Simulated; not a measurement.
# Sm2Cs2Al6Zn2N, PBE: a self-consistent calculation at fixed positions

Program: an electronic-structure code (development build), plane waves with its own PAW datasets. The cell is a crystal's, with a point defect. It was generated, and needn't be a real material.

## Input

Lengths are in Å, energies in eV and positions fractional. Keys for the starting density, mixing and convergence are left out.

```yaml
crystal:
  lattice:
    - [3.952966, 0.012994, 0.009947]
    - [1.952076, -7.375449, 0.024629]
    - [-0.026334, 0.027704, -10.33205]
  atoms:
    - { symbol: Sm, position: [0.996737, 0.006148, 0.005452] }
    - { symbol: Sm, position: [0.009167, 0.002803, 0.497997] }
    - { symbol: Cs, position: [0.734017, 0.528, 0.74588] }
    - { symbol: Cs, position: [0.255171, 0.477771, 0.245836] }
    - { symbol: Al, position: [0.380702, 0.239026, 0.932287] }
    - { symbol: Al, position: [0.613029, 0.765783, 0.441296] }
    - { symbol: Al, position: [0.625532, 0.76115, 0.066131] }
    - { symbol: Al, position: [0.383233, 0.25035, 0.566262] }
    - { symbol: Al, position: [0.042552, 0.893827, 0.748931] }
    - { symbol: Al, position: [0.945929, 0.120381, 0.248823] }
    - { symbol: Zn, position: [0.47221, 0.075074, 0.746756] }
    - { symbol: Zn, position: [0.553201, 0.917984, 0.247823] }
    - { symbol: "N", position: [0.6322, 0.372313, 0.488696] }
kpoints:
  mp_grid: { grid: [5, 3, 2], shift: [0.5, 0.0, 0.0] }
magnetization:
  spin_polarized: false
scf:
  occupations: { method: fermi_dirac }
  lower_state_search: "off"
hamiltonian:
  pseudopotentials: { kind: paw }
  xc: pbe
basis:
  ecutwfc: 420
```

## Result

- Free energy: -38059.8283 eV per cell, -2927.6791 eV per atom (its zero depends on the PAW datasets)
- Energy extrapolated to zero smearing: -38059.0312 eV per cell
- Valence electrons: 97
- k-points at the start of the run: 16
- Spin: not polarised

Electrons near each atom are the smooth valence density's integral over a sphere (radii in Å: Sm 1.40, Cs 1.40, Al 1.40, Zn 1.40, N 1.02). The spheres may overlap, only waves up to 11 Å⁻¹ are summed, and the values aren't ionic charges.

| Atom | Electrons |
|---|---|
| Sm 1 | 14.06 |
| Sm 2 | 14.04 |
| Cs 3 | 6.74 |
| Cs 4 | 6.75 |
| Al 5 | 2.11 |
| Al 6 | 2.07 |
| Al 7 | 2.15 |
| Al 8 | 2.88 |
| Al 9 | 2.21 |
| Al 10 | 2.17 |
| Zn 11 | 11.75 |
| Zn 12 | 11.72 |
| N 13 | 4.67 |

Long-wave Fourier components of the smooth valence density, as its integral over the cell times exp(-iG·r), in electrons:

| h k l | d, Å | Re | Im |
|---|---|---|---|
| 0 0 1 | 10.332 | -5.01 | -0.92 |
| 0 1 0 | 7.382 | 34.5 | -3.67 |
| 0 1 -1 | 6.022 | -5.20 | 3.18 |
| 0 1 1 | 5.991 | 11.7 | 3.01 |
| 0 0 2 | 5.166 | -1.83 | -1.41 |
| 0 1 -2 | 4.243 | 9.97 | -3.04 |
| 0 1 2 | 4.222 | 10.8 | -4.98 |
| 1 0 0 | 3.825 | -1.59 | 4.14 |
| 1 1 0 | 3.812 | 4.95 | 0.09 |
| 0 2 0 | 3.691 | 35.3 | 3.24 |
| 1 0 -1 | 3.591 | 4.78 | -1.22 |
| 1 1 -1 | 3.584 | -6.08 | 1.11 |
| 1 0 1 | 3.583 | 0.98 | -3.13 |
| 1 1 1 | 3.569 | -1.84 | 0.40 |

This state isn't known to be the ground state.
